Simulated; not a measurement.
# LuHg2Sb4Pd2Nd2, a composed functional: a self-consistent calculation at fixed positions

Program: an electronic-structure code (development build), plane waves with its own PAW datasets. The cell is a stack of two films. It was generated, and needn't be a real material.

## Input

Lengths are in Å, energies in eV and positions fractional. Keys for the starting density, mixing and convergence are left out.

```yaml
crystal:
  lattice:
    - [3.839751, -0.055532, -0.069236]
    - [0.055532, -4.251344, 0.044506]
    - [-0.30501, -0.196064, 17.966203]
  atoms:
    - { symbol: Lu, position: [0.814657, 0.836161, 0.051578] }
    - { symbol: Hg, position: [0.314713, 0.300962, 0.144563] }
    - { symbol: Hg, position: [0.830241, 0.844735, 0.237511] }
    - { symbol: Sb, position: [0.040142, 0.241974, 0.559831] }
    - { symbol: Sb, position: [0.573137, 0.702486, 0.554876] }
    - { symbol: Pd, position: [0.062563, 0.248179, 0.890945] }
    - { symbol: Pd, position: [0.553873, 0.718423, 0.891312] }
    - { symbol: Nd, position: [0.063723, 0.739783, 0.394615] }
    - { symbol: Nd, position: [0.545112, 0.242326, 0.719683] }
    - { symbol: Sb, position: [0.057667, 0.726183, 0.657058] }
    - { symbol: Sb, position: [0.573391, 0.227251, 0.440559] }
kpoints:
  mp_grid: { grid: [5, 4, 1], shift: [0.5, 0.5, 0.0] }
magnetization:
  spin_polarized: false
scf:
  occupations: { method: cold, width: 0.0996 }
  lower_state_search: "off"
hamiltonian:
  pseudopotentials: { kind: paw }
  xc: { exchange: { pbe: 0.26, slater: 0.74 }, correlation: pbe }
basis:
  ecutwfc: 420
```

## Result

- Free energy: -94831.8389 eV per cell, -8621.0763 eV per atom (its zero depends on the PAW datasets)
- Energy extrapolated to zero smearing: -94831.7892 eV per cell
- Valence electrons: 189
- k-points at the start of the run: 10
- Spin: not polarised

Electrons near each atom are the smooth valence density's integral over a sphere (radii in Å: Lu 1.40, Hg 1.40, Sb 1.40, Pd 1.40, Nd 1.40). The spheres may overlap, only waves up to 11 Å⁻¹ are summed, and the values aren't ionic charges.

| Atom | Electrons |
|---|---|
| Lu 1 | 22.57 |
| Hg 2 | 18.50 |
| Hg 3 | 18.51 |
| Sb 4 | 13.51 |
| Sb 5 | 13.53 |
| Pd 6 | 16.94 |
| Pd 7 | 16.97 |
| Nd 8 | 11.66 |
| Nd 9 | 11.55 |
| Sb 10 | 13.59 |
| Sb 11 | 13.46 |

Long-wave Fourier components of the smooth valence density, as its integral over the cell times exp(-iG·r), in electrons:

| h k l | d, Å | Re | Im |
|---|---|---|---|
| 0 0 1 | 17.955 | 1.85 | 1.73 |
| 0 0 2 | 8.977 | 19.6 | -16.1 |
| 0 0 3 | 5.985 | -16.9 | 13.8 |
| 0 0 4 | 4.489 | -26.1 | 12.9 |
| 0 1 0 | 4.249 | 8.54 | 14.5 |
| 0 1 1 | 4.156 | 16.2 | -4.76 |
| 0 1 -1 | 4.115 | -0.75 | 18.8 |
| 0 1 2 | 3.874 | 2.64 | 0.85 |
| 1 0 0 | 3.837 | 9.51 | 18.4 |
| 0 1 -2 | 3.808 | -3.62 | 4.40 |
| 1 0 -1 | 3.780 | -6.05 | 12.0 |
| 1 0 1 | 3.725 | 10.3 | 1.40 |
| 0 0 5 | 3.591 | -16.6 | -19.3 |
| 1 0 -2 | 3.574 | 0.11 | 14.1 |

This state isn't known to be the ground state.
